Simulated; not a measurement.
# Ba6Ge2O2, r2SCANh: a self-consistent calculation at fixed positions

Program: an electronic-structure code (development build), plane waves with its own PAW datasets. The cell is a known structure type with other elements put in, at an estimated volume. It was generated, and needn't be a real material.

## Input

Lengths are in Å, energies in eV and positions fractional. Keys for the starting density, mixing and convergence are left out.

```yaml
crystal:
  lattice:
    - [0.0, 7.550074, 0.0]
    - [7.550074, 0.0, 0.0]
    - [3.775037, 3.775037, -5.338952]
  atoms:
    - { symbol: Ba, position: [0.25, 0.22778, 0.5] }
    - { symbol: Ba, position: [0.75, 0.77222, 0.5] }
    - { symbol: Ba, position: [0.26133, 0.26133, 0.97734] }
    - { symbol: Ba, position: [0.23867, 0.73867, 0.02266] }
    - { symbol: Ba, position: [0.73867, 0.73867, 0.02266] }
    - { symbol: Ba, position: [0.76133, 0.26133, 0.97734] }
    - { symbol: Ge, position: [0.25, 0.7501, 0.5] }
    - { symbol: Ge, position: [0.75, 0.2499, 0.5] }
    - { symbol: O, position: [0.0, 0.0, 0.0] }
    - { symbol: O, position: [0.5, 0.5, 0.0] }
kpoints:
  mp_grid: { grid: [2, 2, 2], shift: [0, 0, 0] }
magnetization:
  spin_polarized: false
scf:
  occupations: { method: fermi_dirac }
hamiltonian:
  pseudopotentials: { kind: paw }
  xc: r2scanh
basis:
  ecutwfc: 500
```

## Result

The hybrid ran on the mesh above. Its free energy and density were then corrected to a 3×3×4 mesh, by adding the change that an r2SCAN run showed between the two meshes.

- Free energy: -45538.6277 eV per cell, -4553.8628 eV per atom (its zero depends on the PAW datasets)
- Valence electrons: 100
- k-points at the start of the run: 5
- Spin: not polarised

Electrons near each atom are the smooth valence density's integral over a sphere (radii in Å: Ba 1.40, Ge 1.40, O 0.95). The spheres may overlap, only waves up to 11 Å⁻¹ are summed, and the values aren't ionic charges.

| Atom | Electrons |
|---|---|
| Ba 1 | 7.40 |
| Ba 2 | 7.40 |
| Ba 3 | 7.40 |
| Ba 4 | 7.40 |
| Ba 5 | 7.40 |
| Ba 6 | 7.40 |
| Ge 7 | 12.72 |
| Ge 8 | 12.72 |
| O 9 | 5.69 |
| O 10 | 5.69 |

Long-wave Fourier components of the smooth valence density, as the integral over the cell of the density times exp(-iG·r), in electrons:

| h k l | d, Å | Re | Im |
|---|---|---|---|
| 0 1 0 | 6.165 | -0.03 | 0.00 |
| 0 1 1 | 6.165 | 0.03 | 0.00 |
| 0 0 1 | 5.339 | -0.57 | 0.00 |
| 1 1 1 | 5.339 | -0.43 | 0.00 |
| 1 -1 0 | 5.339 | -0.43 | 0.00 |
| 1 1 0 | 3.775 | 22.8 | 0.00 |
| 1 1 2 | 3.775 | 22.8 | 0.00 |
| 1 -1 1 | 3.775 | 22.8 | 0.00 |
| 1 -1 -1 | 3.775 | 22.8 | 0.00 |
| 0 2 1 | 3.775 | 22.4 | 0.00 |
| 2 0 1 | 3.775 | 22.8 | 0.00 |
| 0 1 2 | 3.220 | 4.31 | 0.00 |
| 0 1 -1 | 3.220 | -4.31 | 0.00 |
| 1 2 1 | 3.219 | 2.08 | 0.00 |

This state isn't known to be the ground state.
